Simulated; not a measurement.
# Cu4Pr4Mg2, r2SCAN: a self-consistent calculation at fixed positions

Program: an electronic-structure code (development build), plane waves with its own PAW datasets. The cell is a known structure type with other elements put in, at an estimated volume. It was generated, and needn't be a real material.

## Input

Lengths are in Å, energies in eV and positions fractional. Keys for the starting density, mixing and convergence are left out.

```yaml
crystal:
  lattice:
    - [7.80317051, 0.0, 0.0]
    - [0.0, 7.80317051, 0.0]
    - [0.0, 0.0, 3.90419628]
  atoms:
    - { symbol: Cu, position: [0.3805, 0.8805, 0.0] }
    - { symbol: Cu, position: [0.1195, 0.3805, 0.0] }
    - { symbol: Cu, position: [0.6195, 0.1195, 0.0] }
    - { symbol: Cu, position: [0.8805, 0.6195, 0.0] }
    - { symbol: Pr, position: [0.17368, 0.67368, 0.5] }
    - { symbol: Pr, position: [0.32632, 0.17368, 0.5] }
    - { symbol: Pr, position: [0.82632, 0.32632, 0.5] }
    - { symbol: Pr, position: [0.67368, 0.82632, 0.5] }
    - { symbol: Mg, position: [0.0, 0.0, 0.0] }
    - { symbol: Mg, position: [0.5, 0.5, 0.0] }
kpoints:
  mp_grid: { grid: [3, 3, 5], shift: [0.5, 0.5, 0.5] }
magnetization:
  spin_polarized: false
scf:
  occupations: { method: methfessel_paxton, width: 0.0805 }
hamiltonian:
  pseudopotentials: { kind: paw }
  xc: r2scan
basis:
  ecutwfc: 500
```

## Result

- Free energy: -58167.7634 eV per cell, -5816.7763 eV per atom (its zero depends on the PAW datasets)
- Energy extrapolated to zero smearing: -58167.7611 eV per cell
- Valence electrons: 148
- k-points at the start of the run: 23 (the crystal's symmetry wasn't imposed)
- Spin: not polarised

Electrons near each atom are the smooth valence density's integral over a sphere (radii in Å: Cu 1.40, Pr 1.40, Mg 1.40). The spheres may overlap, only waves up to 11 Å⁻¹ are summed, and the values aren't ionic charges.

| Atom | Electrons |
|---|---|
| Cu 1 | 18.53 |
| Cu 2 | 18.53 |
| Cu 3 | 18.53 |
| Cu 4 | 18.53 |
| Pr 5 | 10.36 |
| Pr 6 | 10.36 |
| Pr 7 | 10.36 |
| Pr 8 | 10.36 |
| Mg 9 | 8.90 |
| Mg 10 | 8.90 |

Long-wave Fourier components of the smooth valence density, as its integral over the cell times exp(-iG·r), in electrons:

| h k l | d, Å | Re | Im |
|---|---|---|---|
| 1 1 0 | 5.518 | -28.0 | 0.00 |
| 1 -1 0 | 5.518 | -28.0 | 0.00 |
| 0 0 1 | 3.904 | 50.1 | 0.00 |
| 0 2 0 | 3.902 | 2.95 | 0.00 |
| 2 0 0 | 3.902 | 2.95 | 0.00 |
| 1 2 0 | 3.490 | 22.8 | 0.00 |
| 1 -2 0 | 3.490 | -22.8 | 0.00 |
| 2 1 0 | 3.490 | -22.8 | 0.00 |
| 2 -1 0 | 3.490 | 22.8 | 0.00 |
| 1 1 1 | 3.187 | -12.3 | 0.00 |
| 1 1 -1 | 3.187 | -12.3 | -0.01 |
| 1 -1 1 | 3.187 | -12.3 | 0.00 |
| 1 -1 -1 | 3.187 | -12.3 | -0.01 |
| 0 2 1 | 2.760 | 28.7 | 0.00 |

This state isn't known to be the ground state.
